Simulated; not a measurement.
# Dy2Fe2Si4, PBE +U: a self-consistent calculation at fixed positions

Program: an electronic-structure code (development build), plane waves with its own PAW datasets. The cell is a known structure type with other elements put in, at an estimated volume. It was generated, and needn't be a real material.

## Input

Lengths are in Å, energies in eV and positions fractional. Keys for the starting density, mixing and convergence are left out.

```yaml
crystal:
  lattice:
    - [4.0213185, 0.0, 0.0]
    - [2.01065925, -8.36379183, 0.0]
    - [0.0, 0.0, -3.9444788]
  atoms:
    - { symbol: Dy, position: [0.1028, 0.7944, 0.75], spin: 5.0 }
    - { symbol: Dy, position: [0.8972, 0.2056, 0.25], spin: 5.0 }
    - { symbol: Fe, position: [0.7527, 0.4946, 0.75], spin: 4.0 }
    - { symbol: Fe, position: [0.2473, 0.5054, 0.25], spin: 4.0 }
    - { symbol: Si, position: [0.4614, 0.0772, 0.75] }
    - { symbol: Si, position: [0.5386, 0.9228, 0.25] }
    - { symbol: Si, position: [0.3232, 0.3536, 0.75] }
    - { symbol: Si, position: [0.6768, 0.6464, 0.25] }
kpoints:
  mp_grid: { grid: [5, 2, 5], shift: [0.0, 0.0, 0.5] }
magnetization:
  spin_polarized: true
scf:
  occupations: { method: cold, width: 0.0895 }
hamiltonian:
  pseudopotentials: { kind: paw }
  xc: pbe
  hubbard:
    projectors: atomic
    sites:
      - { species: Dy, l: f, u_eff: 4.43 }
      - { species: Fe, l: d, u_eff: 4.39 }
basis:
  ecutwfc: 420
```

## Result

- Free energy: -32713.1112 eV per cell, -4089.1389 eV per atom (its zero depends on the PAW datasets)
- Energy extrapolated to zero smearing: -32713.1108 eV per cell
- Valence electrons: 88
- k-points at the start of the run: 26 (the crystal's symmetry wasn't imposed)
- Spin: collinear
- Total spin moment of the cell: about 0.5 μB

Electrons near each atom are the smooth valence density's integral over a sphere (radii in Å: Dy 1.40, Fe 1.40, Si 1.40). The spheres may overlap, only waves up to 11 Å⁻¹ are summed, and the values aren't ionic charges. The spin moments are the program's own, from other spheres that don't overlap.

| Atom | Electrons | Spin moment, μB |
|---|---|---|
| Dy 1 | 17.80 | -5.06 |
| Dy 2 | 17.80 | 5.04 |
| Fe 3 | 15.93 | 2.43 |
| Fe 4 | 16.03 | -1.86 |
| Si 5 | 3.67 | -0.01 |
| Si 6 | 3.67 | 0.00 |
| Si 7 | 3.88 | -0.03 |
| Si 8 | 3.88 | 0.01 |

Long-wave Fourier components of the smooth valence density, as its integral over the cell times exp(-iG·r), in electrons:

| h k l | d, Å | Re | Im |
|---|---|---|---|
| 0 1 0 | 8.364 | -18.4 | -0.01 |
| 0 2 0 | 4.182 | 2.01 | 0.03 |
| 0 0 1 | 3.945 | 0.00 | -0.08 |
| 1 0 0 | 3.910 | 18.6 | -0.06 |
| 1 1 0 | 3.910 | 18.6 | 0.06 |
| 0 1 1 | 3.568 | -21.9 | 0.08 |
| 0 1 -1 | 3.568 | 21.9 | -0.08 |
| 1 2 0 | 3.262 | -10.1 | -0.06 |
| 1 -1 0 | 3.262 | -10.0 | 0.07 |
| 0 2 1 | 2.869 | -14.6 | -0.05 |
| 0 2 -1 | 2.869 | 14.6 | 0.06 |
| 0 3 0 | 2.788 | -37.4 | 0.00 |
| 1 0 1 | 2.777 | -5.80 | 0.01 |
| 1 0 -1 | 2.777 | 5.80 | 0.03 |

This state isn't known to be the ground state. An open f shell has many self-consistent states, and a run often ends in a higher one.
